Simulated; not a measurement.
# Bi4La2, PBE0: a self-consistent calculation at fixed positions

Program: an electronic-structure code (development build), plane waves with its own PAW datasets. The cell is a known structure type with other elements put in, at an estimated volume. It was generated, and needn't be a real material.

## Input

Lengths are in Å, energies in eV and positions fractional. Keys for the starting density, mixing and convergence are left out.

```yaml
crystal:
  lattice:
    - [4.559231, 0.0, 0.0]
    - [0.0, 4.559231, 0.0]
    - [0.0, 0.0, 9.437162]
  atoms:
    - { symbol: Bi, position: [0.0, 0.0, 0.0] }
    - { symbol: Bi, position: [0.5, 0.5, 0.0] }
    - { symbol: Bi, position: [0.5, 0.0, 0.63] }
    - { symbol: Bi, position: [0.0, 0.5, 0.37] }
    - { symbol: La, position: [0.5, 0.0, 0.28] }
    - { symbol: La, position: [0.0, 0.5, 0.72] }
kpoints:
  mp_grid: { grid: [3, 3, 1], shift: [0, 0, 0] }
magnetization:
  spin_polarized: false
scf:
  occupations: { method: fermi_dirac }
hamiltonian:
  pseudopotentials: { kind: paw }
  xc: pbe0
basis:
  ecutwfc: 420
```

## Result

The hybrid ran on the mesh above. Its free energy and density were then corrected to a 4×4×2 mesh, by adding the change that a PBE run showed between the two meshes.

- Free energy: -62100.0388 eV per cell, -10350.0065 eV per atom (its zero depends on the PAW datasets)
- Valence electrons: 82
- k-points at the start of the run: 3
- Spin: not polarised

Electrons near each atom are the smooth valence density's integral over a sphere (radii in Å: Bi 1.40, La 1.40). The spheres may overlap, only waves up to 11 Å⁻¹ are summed, and the values aren't ionic charges.

| Atom | Electrons |
|---|---|
| Bi 1 | 12.86 |
| Bi 2 | 12.86 |
| Bi 3 | 12.92 |
| Bi 4 | 12.92 |
| La 5 | 8.15 |
| La 6 | 8.15 |

Long-wave Fourier components of the smooth valence density, as the integral over the cell of the density times exp(-iG·r), in electrons:

| h k l | d, Å | Re | Im |
|---|---|---|---|
| 0 0 1 | 9.437 | 5.07 | 0.00 |
| 0 0 2 | 4.719 | 8.25 | 0.00 |
| 0 1 1 | 4.105 | 0.00 | 3.37 |
| 0 1 -1 | 4.105 | 0.00 | -3.37 |
| 1 0 1 | 4.105 | 0.00 | -3.37 |
| 1 0 -1 | 4.105 | 0.00 | 3.37 |
| 0 1 2 | 3.279 | 0.00 | -14.0 |
| 0 1 -2 | 3.279 | 0.00 | 14.0 |
| 1 0 2 | 3.279 | 0.00 | 14.0 |
| 1 0 -2 | 3.279 | 0.00 | -14.0 |
| 1 1 0 | 3.224 | -8.73 | 0.00 |
| 1 -1 0 | 3.224 | -8.73 | 0.00 |
| 0 0 3 | 3.146 | 33.7 | 0.00 |
| 1 1 1 | 3.051 | 28.5 | 0.00 |

This state isn't known to be the ground state.
